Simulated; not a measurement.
# Cu2S4Ga2, LDA: a self-consistent calculation at fixed positions

Program: an electronic-structure code (development build), plane waves with its own PAW datasets. The cell is a known structure type with other elements put in, at an estimated volume. It was generated, and needn't be a real material.

## Input

Lengths are in Å, energies in eV and positions fractional. Keys for the starting density, mixing and convergence are left out.

```yaml
crystal:
  lattice:
    - [0.0, 5.402545, 0.0]
    - [5.402545, 0.0, 0.0]
    - [2.701273, 2.701273, -5.367394]
  atoms:
    - { symbol: Cu, position: [0.0, 0.0, 0.0] }
    - { symbol: Cu, position: [0.75, 0.25, 0.5] }
    - { symbol: S, position: [0.375, 0.375, 0.75] }
    - { symbol: S, position: [0.625, 0.125, 0.25] }
    - { symbol: S, position: [0.875, 0.875, 0.75] }
    - { symbol: S, position: [0.125, 0.625, 0.25] }
    - { symbol: Ga, position: [0.5, 0.5, 0.0] }
    - { symbol: Ga, position: [0.25, 0.75, 0.5] }
kpoints:
  mp_grid: { grid: [4, 4, 4], shift: [0.0, 0.0, 0.0] }
magnetization:
  spin_polarized: false
scf:
  occupations: { method: fermi_dirac }
  lower_state_search: "off"
hamiltonian:
  pseudopotentials: { kind: paw }
  xc: lda
basis:
  ecutwfc: 420
```

## Result

- Free energy: -24008.1030 eV per cell, -3001.0129 eV per atom (its zero depends on the PAW datasets)
- Energy extrapolated to zero smearing: -24008.1005 eV per cell
- Valence electrons: 88
- k-points at the start of the run: 13
- Spin: not polarised

Electrons near each atom are the smooth valence density's integral over a sphere (radii in Å: Cu 1.40, S 1.32, Ga 1.40). The spheres may overlap, only waves up to 11 Å⁻¹ are summed, and the values aren't ionic charges.

| Atom | Electrons |
|---|---|
| Cu 1 | 18.72 |
| Cu 2 | 18.72 |
| S 3 | 5.39 |
| S 4 | 5.39 |
| S 5 | 5.39 |
| S 6 | 5.39 |
| Ga 7 | 12.24 |
| Ga 8 | 12.24 |

Long-wave Fourier components of the smooth valence density, as its integral over the cell times exp(-iG·r), in electrons:

| h k l | d, Å | Re | Im |
|---|---|---|---|
| 1 0 1 | 4.826 | 6.03 | -6.03 |
| 0 1 0 | 4.826 | 6.03 | -6.03 |
| 0 1 1 | 4.826 | 6.03 | 6.03 |
| 1 0 0 | 4.826 | 6.03 | 6.03 |
| 1 1 0 | 3.112 | 48.0 | 11.1 |
| 1 1 2 | 3.112 | 48.0 | -11.1 |
| 1 -1 1 | 3.112 | 48.0 | 11.1 |
| 1 -1 -1 | 3.112 | 48.0 | -11.1 |
| 0 1 2 | 2.983 | 5.60 | -5.60 |
| 0 1 -1 | 2.983 | 5.60 | 5.60 |
| 1 0 2 | 2.983 | 5.60 | 5.60 |
| 1 0 -1 | 2.983 | 5.60 | -5.60 |
| 0 2 1 | 2.701 | 36.3 | 0.00 |
| 2 0 1 | 2.701 | 36.3 | 0.00 |

This state isn't known to be the ground state.
